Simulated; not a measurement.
# EuHgS2, PBE: a self-consistent calculation at fixed positions

Program: an electronic-structure code (development build), plane waves with its own PAW datasets. The cell is a known structure type with other elements put in, then strained and with its atoms displaced. It was generated, and needn't be a real material.

## Input

Lengths are in Å, energies in eV and positions fractional. Keys for the starting density, mixing and convergence are left out.

```yaml
crystal:
  lattice:
    - [4.06802, -0.005502, -0.001386]
    - [-2.038775, 3.517492, 0.003625]
    - [-2.038058, 1.18034, 7.219574]
  atoms:
    - { symbol: Eu, position: [0.503139, 0.483616, 0.525299] }
    - { symbol: Hg, position: [0.039575, 0.062056, 0.012352] }
    - { symbol: S, position: [0.164238, 0.82394, 0.699225] }
    - { symbol: S, position: [0.743095, 0.277173, 0.282681] }
kpoints:
  mp_grid: { grid: [5, 5, 3], shift: [0.0, 0.0, 0.5] }
magnetization:
  spin_polarized: false
scf:
  occupations: { method: fermi_dirac }
  lower_state_search: "off"
hamiltonian:
  pseudopotentials: { kind: paw }
  xc: pbe
basis:
  ecutwfc: 420
```

## Result

- Free energy: -24381.2080 eV per cell, -6095.3020 eV per atom (its zero depends on the PAW datasets)
- Energy extrapolated to zero smearing: -24380.8006 eV per cell
- Valence electrons: 49
- k-points at the start of the run: 38
- Spin: not polarised

Electrons near each atom are the smooth valence density's integral over a sphere (radii in Å: Eu 1.40, Hg 1.40, S 1.32). The spheres may overlap, only waves up to 11 Å⁻¹ are summed, and the values aren't ionic charges.

| Atom | Electrons |
|---|---|
| Eu 1 | 14.84 |
| Hg 2 | 18.40 |
| S 3 | 5.43 |
| S 4 | 5.20 |

Long-wave Fourier components of the smooth valence density, as its integral over the cell times exp(-iG·r), in electrons:

| h k l | d, Å | Re | Im |
|---|---|---|---|
| 0 0 1 | 7.218 | 0.68 | 0.78 |
| 0 0 2 | 3.609 | 18.8 | -6.37 |
| 1 -1 -1 | 3.480 | 2.04 | 2.26 |
| 1 0 0 | 3.471 | 4.33 | -2.75 |
| 0 1 0 | 3.468 | 3.13 | -6.69 |
| 1 -1 0 | 3.350 | 19.2 | -2.75 |
| 0 1 1 | 3.345 | 16.6 | -5.08 |
| 1 0 -1 | 3.345 | 17.7 | -2.33 |
| 1 -1 -2 | 2.956 | 25.7 | 7.90 |
| 1 0 1 | 2.950 | 25.2 | -4.08 |
| 0 1 -1 | 2.946 | 25.2 | -3.10 |
| 1 -1 1 | 2.732 | 5.20 | 4.95 |
| 0 1 2 | 2.731 | 2.92 | -4.48 |
| 1 0 -2 | 2.730 | 4.32 | -3.40 |

This state isn't known to be the ground state.
